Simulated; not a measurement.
# Gd2PtSi4Al6, r2SCAN +U: a self-consistent calculation at fixed positions

Program: an electronic-structure code (development build), plane waves with its own PAW datasets. The cell is strained, with displaced atoms. It was generated, and needn't be a real material.

## Input

Lengths are in Å, energies in eV and positions fractional. Keys for the starting density, mixing and convergence are left out.

```yaml
crystal:
  lattice:
    - [4.194837, -0.038678, -0.115052]
    - [-2.130915, 3.672535, 0.074659]
    - [-2.578929, 1.317946, 17.689462]
  atoms:
    - { symbol: Gd, position: [0.461598, 0.587674, 0.297997] }
    - { symbol: Gd, position: [0.571061, 0.437557, 0.701308] }
    - { symbol: Pt, position: [0.987676, 0.003853, 6.4e-05] }
    - { symbol: Si, position: [0.125391, 0.857053, 0.405014] }
    - { symbol: Si, position: [0.841166, 0.129557, 0.588887] }
    - { symbol: Si, position: [0.739227, 0.259699, 0.201304] }
    - { symbol: Si, position: [0.274932, 0.742076, 0.7993] }
    - { symbol: Al, position: [0.801826, 0.198412, 0.44644] }
    - { symbol: Al, position: [0.201521, 0.843574, 0.557836] }
    - { symbol: Al, position: [0.697116, 0.342891, 0.046366] }
    - { symbol: Al, position: [0.31734, 0.680068, 0.956602] }
    - { symbol: Al, position: [0.035887, 0.967863, 0.150322] }
    - { symbol: Al, position: [0.930492, 0.040016, 0.848839] }
kpoints:
  mp_grid: { grid: [5, 5, 1], shift: [0.0, 0.5, 0.5] }
magnetization:
  spin_polarized: false
scf:
  occupations: { method: fermi_dirac, width: 0.057 }
hamiltonian:
  pseudopotentials: { kind: paw }
  xc: r2scan
  hubbard:
    projectors: all-electron-ortho-atomic
    sites: [{ species: Gd, l: f, u_eff: 4.62 }]
basis:
  ecutwfc: 500
```

## Result

- Free energy: -37017.4696 eV per cell, -2847.4977 eV per atom (its zero depends on the PAW datasets)
- Energy extrapolated to zero smearing: -37017.4484 eV per cell
- Valence electrons: 88
- k-points at the start of the run: 13
- Spin: not polarised

Electrons near each atom are the smooth valence density's integral over a sphere (radii in Å: Gd 1.40, Pt 1.40, Si 1.40, Al 1.40). The spheres may overlap, only waves up to 11 Å⁻¹ are summed, and the values aren't ionic charges.

| Atom | Electrons |
|---|---|
| Gd 1 | 15.94 |
| Gd 2 | 15.93 |
| Pt 3 | 17.32 |
| Si 4 | 3.45 |
| Si 5 | 3.53 |
| Si 6 | 3.41 |
| Si 7 | 3.42 |
| Al 8 | 2.13 |
| Al 9 | 2.14 |
| Al 10 | 2.20 |
| Al 11 | 2.21 |
| Al 12 | 2.05 |
| Al 13 | 2.06 |

Eigenvalues of the Hubbard occupation matrices (for one spin):

- Gd 1 4f: 0.00 0.00 0.00 0.95 0.98 0.98 0.99
- Gd 2 4f: 0.00 0.00 0.00 0.96 0.98 0.98 0.99

Long-wave Fourier components of the smooth valence density, as its integral over the cell times exp(-iG·r), in electrons:

| h k l | d, Å | Re | Im |
|---|---|---|---|
| 0 0 1 | 17.606 | 6.50 | -0.13 |
| 0 0 2 | 8.803 | -6.90 | -0.17 |
| 0 0 3 | 5.869 | 33.0 | 0.18 |
| 0 0 4 | 4.402 | 21.6 | -0.28 |
| 1 -1 -1 | 3.667 | -5.59 | 2.30 |
| 0 1 0 | 3.642 | -5.11 | 1.45 |
| 0 1 1 | 3.622 | 24.6 | -1.38 |
| 1 -1 0 | 3.603 | 24.3 | 1.02 |
| 1 0 -1 | 3.594 | 22.6 | -0.24 |
| 1 0 0 | 3.588 | -6.78 | 3.82 |
| 1 -1 -2 | 3.578 | 8.70 | 1.21 |
| 0 0 5 | 3.521 | -4.40 | -0.04 |
| 0 1 -1 | 3.513 | 8.40 | -0.01 |
| 0 1 2 | 3.461 | 20.3 | -1.35 |

This state isn't known to be the ground state.
